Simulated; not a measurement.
# C4O8, PBE: a self-consistent calculation at fixed positions

Program: an electronic-structure code (development build), plane waves with its own PAW datasets. The cell is strained, with displaced atoms. It was generated, and needn't be a real material.

## Input

Lengths are in Å, energies in eV and positions fractional. Keys for the starting density, mixing and convergence are left out.

```yaml
crystal:
  lattice:
    - [5.71123398, 0.0368, -0.11339098]
    - [0.0368, 5.8328117, -0.05884046]
    - [-0.11339098, -0.05884046, 5.96497942]
  atoms:
    - { symbol: C, position: [0.99448439, 0.99577228, 0.01129963] }
    - { symbol: C, position: [0.49150388, 0.99329374, 0.51631359] }
    - { symbol: C, position: [0.49795714, 0.49686335, 0.9980736] }
    - { symbol: C, position: [0.0096229, 0.49247394, 0.50034198] }
    - { symbol: O, position: [0.10553446, 0.10395029, 0.12799127] }
    - { symbol: O, position: [0.40327096, 0.89105335, 0.6131421] }
    - { symbol: O, position: [0.61063648, 0.38940004, 0.88923919] }
    - { symbol: O, position: [0.90328553, 0.61587551, 0.39790196] }
    - { symbol: O, position: [0.88450377, 0.89390291, 0.89346292] }
    - { symbol: O, position: [0.61080862, 0.10225919, 0.40225929] }
    - { symbol: O, position: [0.38101454, 0.60425264, 0.11072083] }
    - { symbol: O, position: [0.11540087, 0.38611242, 0.61759099] }
kpoints:
  mp_grid: { grid: [3, 3, 3], shift: [0.5, 0.5, 0.0] }
magnetization:
  spin_polarized: false
scf:
  occupations: { method: fermi_dirac }
  lower_state_search: "off"
hamiltonian:
  pseudopotentials: { kind: paw }
  xc: pbe
basis:
  ecutwfc: 420
```

## Result

- Free energy: -5536.1956 eV per cell, -461.3496 eV per atom (its zero depends on the PAW datasets)
- Energy extrapolated to zero smearing: -5536.1956 eV per cell
- Valence electrons: 64
- k-points at the start of the run: 14
- Spin: not polarised

Electrons near each atom are the smooth valence density's integral over a sphere (radii in Å: C 1.06, O 0.95). The spheres may overlap, only waves up to 11 Å⁻¹ are summed, and the values aren't ionic charges.

| Atom | Electrons |
|---|---|
| C 1 | 6.66 |
| C 2 | 6.92 |
| C 3 | 6.43 |
| C 4 | 6.64 |
| O 5 | 6.11 |
| O 6 | 6.38 |
| O 7 | 6.11 |
| O 8 | 6.12 |
| O 9 | 6.15 |
| O 10 | 6.00 |
| O 11 | 6.06 |
| O 12 | 6.14 |

Long-wave Fourier components of the smooth valence density, as its integral over the cell times exp(-iG·r), in electrons:

| h k l | d, Å | Re | Im |
|---|---|---|---|
| 0 0 1 | 5.961 | -0.59 | 0.36 |
| 0 1 0 | 5.832 | 0.54 | 0.08 |
| 1 0 0 | 5.708 | 0.08 | -0.30 |
| 0 1 -1 | 4.210 | -0.92 | 0.53 |
| 1 0 -1 | 4.205 | 0.97 | 1.83 |
| 0 1 1 | 4.128 | -0.31 | -0.35 |
| 1 1 0 | 4.104 | -0.39 | 1.40 |
| 1 -1 0 | 4.054 | -0.07 | 1.28 |
| 1 0 1 | 4.045 | -0.75 | -1.17 |
| 1 1 -1 | 3.448 | 27.2 | 1.62 |
| 1 -1 -1 | 3.374 | 26.3 | 0.65 |
| 1 -1 1 | 3.331 | 25.6 | -1.18 |
| 1 1 1 | 3.317 | 26.7 | -0.90 |
| 0 0 2 | 2.980 | 14.3 | -1.16 |

This state isn't known to be the ground state.
